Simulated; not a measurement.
# P2Ni2V, PBE: a self-consistent calculation at fixed positions

Program: an electronic-structure code (development build), plane waves with its own PAW datasets. The cell is a known structure type with other elements put in, then strained and with its atoms displaced. It was generated, and needn't be a real material.

## Input

Lengths are in Å, energies in eV and positions fractional. Keys for the starting density, mixing and convergence are left out.

```yaml
crystal:
  lattice:
    - [0.01824, 3.810544, -0.026312]
    - [3.847712, 0.01824, -0.001488]
    - [1.934747, 1.945706, -4.543255]
  atoms:
    - { symbol: P, position: [0.358111, 0.387524, 0.250675] }
    - { symbol: P, position: [0.652284, 0.61676, 0.727916] }
    - { symbol: Ni, position: [0.242435, 0.738288, 0.50102] }
    - { symbol: Ni, position: [0.757786, 0.248215, 0.504567] }
    - { symbol: V, position: [0.997824, 0.985684, 0.016321] }
kpoints:
  mp_grid: { grid: [5, 5, 4], shift: [0.5, 0.5, 0.0] }
magnetization:
  spin_polarized: false
scf:
  occupations: { method: fermi_dirac }
  lower_state_search: "off"
hamiltonian:
  pseudopotentials: { kind: paw }
  xc: pbe
basis:
  ecutwfc: 420
```

## Result

- Free energy: -16104.2276 eV per cell, -3220.8455 eV per atom (its zero depends on the PAW datasets)
- Energy extrapolated to zero smearing: -16104.1330 eV per cell
- Valence electrons: 59
- k-points at the start of the run: 51
- Spin: not polarised

Electrons near each atom are the smooth valence density's integral over a sphere (radii in Å: P 1.39, Ni 1.38, V 1.40). The spheres may overlap, only waves up to 11 Å⁻¹ are summed, and the values aren't ionic charges.

| Atom | Electrons |
|---|---|
| P 1 | 5.13 |
| P 2 | 5.29 |
| Ni 3 | 18.41 |
| Ni 4 | 18.40 |
| V 5 | 11.76 |

Long-wave Fourier components of the smooth valence density, as its integral over the cell times exp(-iG·r), in electrons:

| h k l | d, Å | Re | Im |
|---|---|---|---|
| 0 0 1 | 4.529 | -21.6 | -0.54 |
| 0 1 1 | 3.542 | 7.64 | -0.24 |
| 0 1 0 | 3.541 | 4.71 | 0.85 |
| 1 0 1 | 3.530 | 3.88 | -0.92 |
| 1 0 0 | 3.495 | 7.80 | 0.22 |
| 1 1 1 | 2.720 | -15.4 | -0.56 |
| 1 -1 0 | 2.695 | -15.5 | 0.47 |
| 1 0 2 | 2.382 | 9.69 | -1.25 |
| 0 1 2 | 2.376 | 6.98 | -0.62 |
| 0 1 -1 | 2.374 | 8.44 | 1.25 |
| 1 0 -1 | 2.351 | 7.22 | 0.63 |
| 1 1 2 | 2.343 | 30.1 | -0.55 |
| 1 -1 1 | 2.325 | 30.2 | -2.61 |
| 1 1 0 | 2.321 | 29.9 | 1.68 |

This state isn't known to be the ground state.
